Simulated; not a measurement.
# Eu2, r2SCAN: a self-consistent calculation at fixed positions

Program: an electronic-structure code (development build), plane waves with its own PAW datasets. The cell matches entry 9008534 of the Crystallography Open Database, at 0.982 times its volume per atom.

## Input

Lengths are in Å, energies in eV and positions fractional. Keys for the starting density, mixing and convergence are left out.

```yaml
crystal:
  lattice:
    - [-4.52399988, 4.52399988, 4.52399988]
    - [2.26199994, -2.26199994, 2.26199994]
    - [2.26199994, 2.26199994, -2.26199994]
  atoms:
    - { symbol: Eu, position: [0.0, 0.0, 0.0], spin: 7.0 }
    - { symbol: Eu, position: [0.5, 0.0, 0.0], spin: 7.0 }
kpoints:
  mp_grid: { grid: [3, 6, 6], shift: [0.5, 0.5, 0.5] }
magnetization:
  spin_polarized: true
scf:
  occupations: { method: cold, width: 0.0776 }
hamiltonian:
  pseudopotentials: { kind: paw }
  xc: r2scan
basis:
  ecutwfc: 500
```

## Result

- Free energy: -17560.3639 eV per cell, -8780.1820 eV per atom (its zero depends on the PAW datasets)
- Energy extrapolated to zero smearing: -17560.3653 eV per cell
- Valence electrons: 34
- k-points at the start of the run: 24
- Spin: collinear
- Total spin moment of the cell: about 15.7 μB

Electrons near each atom are the smooth valence density's integral over a sphere (radii in Å: Eu 1.40). The spheres may overlap, only waves up to 11 Å⁻¹ are summed, and the values aren't ionic charges. The spin moments are the program's own, from other spheres that don't overlap.

| Atom | Electrons | Spin moment, μB |
|---|---|---|
| Eu 1 | 14.76 | 7.31 |
| Eu 2 | 14.76 | 7.31 |

Long-wave Fourier components of the smooth valence density, as its integral over the cell times exp(-iG·r), in electrons:

| h k l | d, Å | Re | Im |
|---|---|---|---|
| 2 0 -1 | 3.199 | 20.5 | 0.00 |
| 2 -1 0 | 3.199 | 20.5 | 0.00 |
| 0 0 1 | 3.199 | 20.5 | 0.00 |
| 0 1 0 | 3.199 | 20.5 | 0.00 |
| 0 1 -1 | 3.199 | 20.4 | 0.00 |
| 2 0 0 | 3.199 | 20.4 | 0.00 |
| 2 -1 -1 | 2.262 | 14.7 | 0.00 |
| 2 1 -1 | 2.262 | 14.7 | 0.00 |
| 2 -1 1 | 2.262 | 14.7 | 0.00 |
| 0 1 1 | 1.847 | 10.6 | 0.00 |
| 0 1 -2 | 1.847 | 10.6 | 0.00 |
| 0 2 -1 | 1.847 | 10.6 | 0.00 |
| 2 0 1 | 1.847 | 10.6 | 0.00 |
| 2 0 -2 | 1.847 | 10.6 | 0.00 |

This state isn't known to be the ground state.
